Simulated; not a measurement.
# Cu2CaS2, a composed functional: a self-consistent calculation at fixed positions

Program: an electronic-structure code (development build), plane waves with its own PAW datasets. The cell matches entry 4001658 of the Crystallography Open Database, at 0.962 times its volume per atom.

## Input

Lengths are in Å, energies in eV and positions fractional. Keys for the starting density, mixing and convergence are left out.

```yaml
crystal:
  lattice:
    - [3.88976429, 0.0, 0.0]
    - [-1.94488214, 3.3686346, 0.0]
    - [0.0, 0.0, 6.43983057]
  atoms:
    - { symbol: Cu, position: [0.3333, 0.6667, 0.37649], spin: 1.0 }
    - { symbol: Cu, position: [0.6667, 0.3333, 0.62351], spin: 1.0 }
    - { symbol: Ca, position: [0.0, 0.0, 0.0], spin: 0.0 }
    - { symbol: S, position: [0.3333, 0.6667, 0.7463], spin: 0.0 }
    - { symbol: S, position: [0.6667, 0.3333, 0.2537], spin: 0.0 }
kpoints:
  mp_grid: { grid: [3, 3, 2], shift: [0, 0, 0] }
magnetization:
  spin_polarized: true
scf:
  occupations: { method: fermi_dirac, width: 0.0109 }
hamiltonian:
  pseudopotentials: { kind: paw }
  xc: { preset: r2scan0, exx: 0.233 }
basis:
  ecutwfc: 500
```

## Result

The hybrid ran on the mesh above. Its free energy and density were then corrected to a 5×5×3 mesh, by adding the change that an r2SCAN run showed between the two meshes.

- Free energy: -16897.0776 eV per cell, -3379.4155 eV per atom (its zero depends on the PAW datasets)
- Valence electrons: 60
- k-points at the start of the run: 8
- Spin: collinear, with every site's spin moment under 0.01 μB

Electrons near each atom are the smooth valence density's integral over a sphere (radii in Å: Cu 1.40, Ca 1.40, S 1.32). The spheres may overlap, only waves up to 11 Å⁻¹ are summed, and the values aren't ionic charges.

| Atom | Electrons |
|---|---|
| Cu 1 | 18.70 |
| Cu 2 | 18.70 |
| Ca 3 | 8.47 |
| S 4 | 5.57 |
| S 5 | 5.57 |

Long-wave Fourier components of the smooth valence density, as its integral over the cell times exp(-iG·r), in electrons:

| h k l | d, Å | Re | Im |
|---|---|---|---|
| 0 0 1 | 6.440 | -17.2 | 0.00 |
| 1 -1 0 | 3.369 | -12.4 | 0.00 |
| 0 1 0 | 3.369 | -12.4 | 0.00 |
| 1 0 0 | 3.369 | -12.4 | 0.00 |
| 0 0 2 | 3.220 | 0.50 | 0.00 |
| 1 -1 1 | 2.985 | 29.2 | 0.00 |
| 1 -1 -1 | 2.985 | 2.87 | 0.00 |
| 0 1 1 | 2.985 | 29.2 | 0.00 |
| 0 1 -1 | 2.985 | 2.85 | 0.00 |
| 1 0 1 | 2.985 | 2.85 | 0.00 |
| 1 0 -1 | 2.985 | 29.2 | 0.00 |
| 1 -1 2 | 2.328 | -16.5 | 0.00 |
| 1 -1 -2 | 2.328 | 27.8 | 0.00 |
| 1 0 2 | 2.328 | 27.8 | 0.00 |

This state isn't known to be the ground state.
